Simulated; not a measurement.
# Ir4Cm2, a composed functional: a self-consistent calculation at fixed positions

Program: an electronic-structure code (development build), plane waves with its own PAW datasets. The cell matches entry 1524325 of the Crystallography Open Database, at 0.963 times its volume per atom.

## Input

Lengths are in Å, energies in eV and positions fractional. Keys for the starting density, mixing and convergence are left out.

```yaml
crystal:
  lattice:
    - [0.0, 3.73277195, 3.73277195]
    - [3.73277195, 0.0, 3.73277195]
    - [3.73277195, 3.73277195, 0.0]
  atoms:
    - { symbol: Ir, position: [0.625, 0.625, 0.625] }
    - { symbol: Ir, position: [0.125, 0.625, 0.625] }
    - { symbol: Ir, position: [0.625, 0.625, 0.125] }
    - { symbol: Ir, position: [0.625, 0.125, 0.625] }
    - { symbol: Cm, position: [0.0, 0.0, 0.0] }
    - { symbol: Cm, position: [0.25, 0.25, 0.25] }
kpoints:
  mp_grid: { grid: [3, 3, 3], shift: [0, 0, 0] }
magnetization:
  spin_polarized: false
scf:
  occupations: { method: cold, width: 0.0142 }
hamiltonian:
  pseudopotentials: { kind: paw }
  xc:
    exchange: hjs_pbesol
    correlation: pbesol
    exx: { coeff: 0.329, omega: 0.251 }
basis:
  ecutwfc: 420
```

## Result

The hybrid ran on the mesh above. Its free energy and density were then corrected to a 4×4×4 mesh, by adding the change that a PBEsol run showed between the two meshes.

- Free energy: -79494.0829 eV per cell, -13249.0138 eV per atom (its zero depends on the PAW datasets)
- Valence electrons: 104
- Spin: not polarised

Electrons near each atom are the smooth valence density's integral over a sphere (radii in Å: Ir 1.40, Cm 1.40). The spheres may overlap, only waves up to 11 Å⁻¹ are summed, and the values aren't ionic charges.

| Atom | Electrons |
|---|---|
| Ir 1 | 16.29 |
| Ir 2 | 16.29 |
| Ir 3 | 16.28 |
| Ir 4 | 16.30 |
| Cm 5 | 15.56 |
| Cm 6 | 15.56 |

Long-wave Fourier components of the smooth valence density, as its integral over the cell times exp(-iG·r), in electrons:

| h k l | d, Å | Re | Im |
|---|---|---|---|
| 0 0 1 | 4.310 | -5.53 | 5.53 |
| 0 1 0 | 4.310 | -5.50 | 5.50 |
| 1 0 0 | 4.310 | -5.50 | 5.50 |
| 1 1 1 | 4.310 | -5.50 | -5.50 |
| 1 2 1 | 2.639 | 16.4 | 0.00 |
| 2 1 1 | 2.639 | 16.4 | 0.00 |
| 0 1 -1 | 2.639 | 16.4 | 0.00 |
| 1 0 -1 | 2.639 | 16.4 | 0.00 |
| 1 1 2 | 2.639 | 16.4 | 0.00 |
| 1 -1 0 | 2.639 | 16.4 | 0.00 |
| 0 1 2 | 2.251 | 16.4 | 16.4 |
| 0 2 1 | 2.251 | 16.5 | 16.5 |
| 1 0 2 | 2.251 | 16.5 | 16.5 |
| 1 1 -1 | 2.251 | 16.5 | -16.5 |

This state isn't known to be the ground state.
